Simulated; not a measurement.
# Se2F2, PBEsol: a self-consistent calculation at fixed positions

Program: an electronic-structure code (development build), plane waves with its own PAW datasets. The cell is a known structure type with other elements put in, at an estimated volume. It was generated, and needn't be a real material.

## Input

Lengths are in Å, energies in eV and positions fractional. Keys for the starting density, mixing and convergence are left out.

```yaml
crystal:
  lattice:
    - [3.827135, 0.0, 0.0]
    - [-1.913567, 3.314399, 0.0]
    - [0.0, 0.0, 6.1922]
  atoms:
    - { symbol: Se, position: [0.0, 0.0, 0.0] }
    - { symbol: Se, position: [0.0, 0.0, 0.5] }
    - { symbol: F, position: [0.33333, 0.66667, 0.25] }
    - { symbol: F, position: [0.66666, 0.33333, 0.75] }
kpoints:
  mp_grid: { grid: [5, 5, 3], shift: [0.0, 0.0, 0.5] }
magnetization:
  spin_polarized: false
scf:
  occupations: { method: fermi_dirac, width: 0.0313 }
  lower_state_search: "off"
hamiltonian:
  pseudopotentials: { kind: paw }
  xc: pbesol
basis:
  ecutwfc: 420
```

## Result

- Free energy: -12442.5721 eV per cell, -3110.6430 eV per atom (its zero depends on the PAW datasets)
- Energy extrapolated to zero smearing: -12442.5484 eV per cell
- Valence electrons: 46
- k-points at the start of the run: 10
- Spin: not polarised

Electrons near each atom are the smooth valence density's integral over a sphere (radii in Å: Se 1.40, F 0.96). The spheres may overlap, only waves up to 11 Å⁻¹ are summed, and the values aren't ionic charges.

| Atom | Electrons |
|---|---|
| Se 1 | 14.32 |
| Se 2 | 14.32 |
| F 3 | 6.51 |
| F 4 | 6.51 |

Long-wave Fourier components of the smooth valence density, as its integral over the cell times exp(-iG·r), in electrons:

| h k l | d, Å | Re | Im |
|---|---|---|---|
| 0 1 0 | 3.314 | 17.0 | 0.00 |
| 1 0 0 | 3.314 | 17.0 | 0.00 |
| 1 -1 0 | 3.314 | 17.0 | 0.00 |
| 0 0 2 | 3.096 | 10.6 | 0.00 |
| 1 0 1 | 2.922 | -9.24 | 0.00 |
| 1 0 -1 | 2.922 | 9.24 | 0.00 |
| 1 -1 1 | 2.922 | 9.24 | 0.00 |
| 1 -1 -1 | 2.922 | -9.24 | 0.00 |
| 0 1 1 | 2.922 | 9.24 | 0.00 |
| 0 1 -1 | 2.922 | -9.24 | 0.00 |
| 0 1 2 | 2.263 | 21.8 | 0.00 |
| 0 1 -2 | 2.263 | 21.8 | 0.00 |
| 1 0 2 | 2.263 | 21.8 | 0.00 |
| 1 0 -2 | 2.263 | 21.8 | 0.00 |

This state isn't known to be the ground state.
